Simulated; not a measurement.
# SrN2C, r2SCAN: a self-consistent calculation at fixed positions

Program: an electronic-structure code (development build), plane waves with its own PAW datasets. The cell matches entry 2204347 of the Crystallography Open Database, at 0.976 times its volume per atom.

## Input

Lengths are in Å, energies in eV and positions fractional. Keys for the starting density, mixing and convergence are left out.

```yaml
crystal:
  lattice:
    - [1.970342, 3.412731, 0.0]
    - [-1.970342, 3.412731, 0.0]
    - [-1.970342, 1.137574, 4.968336]
  atoms:
    - { symbol: Sr, position: [0.5, 0.0, 0.5001] }
    - { symbol: "N", position: [0.082, 0.836, 0.246] }
    - { symbol: "N", position: [0.918, 0.164, 0.754] }
    - { symbol: C, position: [0.0, 0.0, 0.0] }
kpoints:
  mp_grid: { grid: [5, 6, 4], shift: [0.5, 0.5, 0.5] }
magnetization:
  spin_polarized: false
scf:
  occupations: { method: fermi_dirac }
  lower_state_search: "off"
hamiltonian:
  pseudopotentials: { kind: paw }
  xc: r2scan
basis:
  ecutwfc: 500
```

## Result

- Free energy: -4580.3248 eV per cell, -1145.0812 eV per atom (its zero depends on the PAW datasets)
- Energy extrapolated to zero smearing: -4580.3248 eV per cell
- Valence electrons: 24
- k-points at the start of the run: 60
- Spin: not polarised

Electrons near each atom are the smooth valence density's integral over a sphere (radii in Å: Sr 1.40, N 1.02, C 1.06). The spheres may overlap, only waves up to 11 Å⁻¹ are summed, and the values aren't ionic charges.

| Atom | Electrons |
|---|---|
| Sr 1 | 8.07 |
| N 2 | 5.39 |
| N 3 | 5.39 |
| C 4 | 5.29 |

Long-wave Fourier components of the smooth valence density, as the integral over the cell of the density times exp(-iG·r), in electrons:

| h k l | d, Å | Re | Im |
|---|---|---|---|
| 0 0 1 | 4.968 | -3.89 | 0.00 |
| 0 1 1 | 3.327 | 3.78 | 0.00 |
| 1 0 0 | 3.327 | 3.78 | 0.00 |
| 1 1 0 | 3.327 | 3.78 | 0.00 |
| 0 1 0 | 3.103 | 10.8 | 0.00 |
| 1 0 -1 | 3.103 | 10.8 | 0.00 |
| 1 1 1 | 3.103 | 10.8 | 0.00 |
| 1 0 1 | 2.517 | 2.58 | 0.00 |
| 1 1 -1 | 2.517 | 2.58 | 0.00 |
| 0 1 2 | 2.517 | 2.58 | 0.00 |
| 0 0 2 | 2.484 | -0.62 | 0.00 |
| 0 1 -1 | 2.245 | -5.98 | 0.00 |
| 1 0 -2 | 2.245 | -5.98 | 0.00 |
| 1 1 2 | 2.245 | -5.98 | 0.00 |

This state isn't known to be the ground state.
